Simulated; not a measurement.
# Hg4KCs7Se8, r2SCAN: a self-consistent calculation at fixed positions

Program: an electronic-structure code (development build), plane waves with its own PAW datasets. The cell is a crystal's, with a point defect. It was generated, and needn't be a real material.

## Input

Lengths are in Å, energies in eV and positions fractional. Keys for the starting density, mixing and convergence are left out.

```yaml
crystal:
  lattice:
    - [8.095779, -0.222207, 0.074391]
    - [-0.237629, 10.497769, 4.638634]
    - [0.085638, -0.150464, 9.607189]
  atoms:
    - { symbol: Hg, position: [0.489742, 0.49579, 0.245982] }
    - { symbol: Hg, position: [0.517007, 0.479698, 0.755483] }
    - { symbol: Hg, position: [0.996955, 0.016208, 0.00955] }
    - { symbol: Hg, position: [0.005992, 0.002952, 0.480009] }
    - { symbol: K, position: [0.370542, 0.843962, 0.338725] }
    - { symbol: Cs, position: [0.409969, 0.842121, 0.863965] }
    - { symbol: Cs, position: [0.60254, 0.173247, 0.161584] }
    - { symbol: Cs, position: [0.572199, 0.207528, 0.644718] }
    - { symbol: Cs, position: [0.904427, 0.67753, 0.436063] }
    - { symbol: Cs, position: [0.863097, 0.652537, 0.926292] }
    - { symbol: Cs, position: [0.113943, 0.308433, 0.097036] }
    - { symbol: Cs, position: [0.057388, 0.352058, 0.581816] }
    - { symbol: Se, position: [0.22972, 0.582489, 0.207533] }
    - { symbol: Se, position: [0.223731, 0.607366, 0.715575] }
    - { symbol: Se, position: [0.766233, 0.376704, 0.327784] }
    - { symbol: Se, position: [0.803308, 0.416391, 0.811686] }
    - { symbol: Se, position: [0.744981, 0.90351, 0.04767] }
    - { symbol: Se, position: [0.735302, 0.900872, 0.54346] }
    - { symbol: Se, position: [0.296868, 0.109929, 0.448919] }
    - { symbol: Se, position: [0.259661, 0.081383, 0.963523] }
kpoints:
  mp_grid: { grid: [3, 2, 2], shift: [0.0, 0.0, 0.5] }
magnetization:
  spin_polarized: false
scf:
  occupations: { method: cold, width: 0.0972 }
  lower_state_search: "off"
hamiltonian:
  pseudopotentials: { kind: paw }
  xc: r2scan
total_charge: 2
basis:
  ecutwfc: 500
```

## Result

- Free energy: -140507.2356 eV per cell, -7025.3618 eV per atom (its zero depends on the PAW datasets)
- Energy extrapolated to zero smearing: -140507.2351 eV per cell
- Valence electrons: 278
- k-points at the start of the run: 6
- Spin: not polarised

Electrons near each atom are the smooth valence density's integral over a sphere (radii in Å: Hg 1.40, K 1.40, Cs 1.40, Se 1.40). The spheres may overlap, only waves up to 11 Å⁻¹ are summed, and the values aren't ionic charges.

| Atom | Electrons |
|---|---|
| Hg 1 | 18.61 |
| Hg 2 | 18.50 |
| Hg 3 | 18.90 |
| Hg 4 | 18.60 |
| K 5 | 7.78 |
| Cs 6 | 6.67 |
| Cs 7 | 6.67 |
| Cs 8 | 6.68 |
| Cs 9 | 6.67 |
| Cs 10 | 6.67 |
| Cs 11 | 6.68 |
| Cs 12 | 6.68 |
| Se 13 | 15.03 |
| Se 14 | 14.79 |
| Se 15 | 14.92 |
| Se 16 | 15.00 |
| Se 17 | 15.07 |
| Se 18 | 14.98 |
| Se 19 | 14.90 |
| Se 20 | 15.25 |

Long-wave Fourier components of the smooth valence density, as its integral over the cell times exp(-iG·r), in electrons:

| h k l | d, Å | Re | Im |
|---|---|---|---|
| 0 1 0 | 10.558 | -0.17 | -7.44 |
| 0 0 1 | 8.844 | 0.32 | -6.14 |
| 0 1 1 | 8.642 | -2.30 | -6.71 |
| 1 0 0 | 8.086 | 3.06 | 0.74 |
| 1 -1 0 | 6.592 | 34.5 | -5.26 |
| 1 1 0 | 6.260 | 36.4 | -1.18 |
| 1 0 1 | 6.084 | -4.93 | -0.58 |
| 1 -1 -1 | 5.925 | -0.40 | 11.5 |
| 1 1 1 | 5.885 | 6.57 | -12.5 |
| 1 0 -1 | 5.858 | 8.13 | -3.21 |
| 0 1 -1 | 5.761 | 4.91 | 10.6 |
| 0 2 1 | 5.596 | 7.63 | -5.98 |
| 0 2 0 | 5.279 | 78.0 | 5.65 |
| 1 -1 1 | 4.816 | 13.2 | 0.76 |

This state isn't known to be the ground state.
